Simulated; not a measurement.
# CsTa3O10Ca2, r2SCAN: a self-consistent calculation at fixed positions

Program: an electronic-structure code (development build), plane waves with its own PAW datasets. The cell is strained, with displaced atoms. It was generated, and needn't be a real material.

## Input

Lengths are in Å, energies in eV and positions fractional. Keys for the starting density, mixing and convergence are left out.

```yaml
crystal:
  lattice:
    - [3.92544167, 0.0187453, -0.01075545]
    - [0.0187453, 3.83327684, 0.0403317]
    - [-0.04243811, 0.15913803, 15.39987268]
  atoms:
    - { symbol: Cs, position: [0.5068456, 0.51126656, 0.50034522] }
    - { symbol: Ta, position: [0.00044956, 0.9893466, 0.00122766] }
    - { symbol: Ta, position: [0.01275043, 0.00626543, 0.2752869] }
    - { symbol: Ta, position: [0.99917688, 0.0019208, 0.72207757] }
    - { symbol: O, position: [0.99740142, 0.49970567, 0.25362506] }
    - { symbol: O, position: [0.49943136, 0.9923588, 0.25351452] }
    - { symbol: O, position: [0.9984244, 0.50940684, 0.74372937] }
    - { symbol: O, position: [0.50408774, 0.99879821, 0.74498302] }
    - { symbol: O, position: [0.00292774, 0.00575078, 0.12141943] }
    - { symbol: O, position: [0.00068405, 0.99557579, 0.87487783] }
    - { symbol: O, position: [0.0020405, 0.99933226, 0.38767198] }
    - { symbol: O, position: [0.99348807, 0.99317113, 0.61066277] }
    - { symbol: Ca, position: [0.51000792, 0.50097593, 0.14494985] }
    - { symbol: Ca, position: [0.50784047, 0.50546246, 0.85411517] }
    - { symbol: O, position: [0.00201191, 0.50900444, 0.00339581] }
    - { symbol: O, position: [0.5068992, 0.00197595, 0.00192088] }
kpoints:
  mp_grid: { grid: [5, 5, 2], shift: [0.0, 0.0, 0.0] }
magnetization:
  spin_polarized: false
scf:
  occupations: { method: fermi_dirac, width: 0.0185 }
  lower_state_search: "off"
hamiltonian:
  pseudopotentials: { kind: paw }
  xc: r2scan
basis:
  ecutwfc: 500
```

## Result

- Free energy: -44871.6891 eV per cell, -2804.4806 eV per atom (its zero depends on the PAW datasets)
- Energy extrapolated to zero smearing: -44871.6891 eV per cell
- Valence electrons: 128
- k-points at the start of the run: 26
- Spin: not polarised

Electrons near each atom are the smooth valence density's integral over a sphere (radii in Å: Cs 1.40, Ta 1.40, O 0.95, Ca 1.40). The spheres may overlap, only waves up to 11 Å⁻¹ are summed, and the values aren't ionic charges.

| Atom | Electrons |
|---|---|
| Cs 1 | 6.69 |
| Ta 2 | 12.51 |
| Ta 3 | 12.37 |
| Ta 4 | 12.40 |
| O 5 | 5.88 |
| O 6 | 5.84 |
| O 7 | 5.88 |
| O 8 | 5.84 |
| O 9 | 5.84 |
| O 10 | 5.78 |
| O 11 | 5.82 |
| O 12 | 5.84 |
| Ca 13 | 8.34 |
| Ca 14 | 8.33 |
| O 15 | 5.92 |
| O 16 | 5.86 |

Long-wave Fourier components of the smooth valence density, as its integral over the cell times exp(-iG·r), in electrons:

| h k l | d, Å | Re | Im |
|---|---|---|---|
| 0 0 1 | 15.397 | 22.2 | -0.22 |
| 0 0 2 | 7.699 | -16.5 | -1.24 |
| 0 0 3 | 5.132 | 9.96 | -0.79 |
| 1 0 0 | 3.925 | 27.5 | 0.76 |
| 0 0 4 | 3.849 | 24.3 | -0.85 |
| 0 1 0 | 3.833 | 27.2 | 1.74 |
| 1 0 -1 | 3.809 | 2.12 | 0.39 |
| 1 0 1 | 3.799 | 0.18 | 0.20 |
| 0 1 1 | 3.737 | 0.30 | 0.47 |
| 0 1 -1 | 3.701 | 1.92 | 0.45 |
| 1 0 -2 | 3.505 | -5.89 | 0.90 |
| 1 0 2 | 3.489 | -4.88 | -0.02 |
| 0 1 2 | 3.460 | -5.53 | 0.66 |
| 0 1 -2 | 3.403 | -4.99 | 0.86 |

This state isn't known to be the ground state.
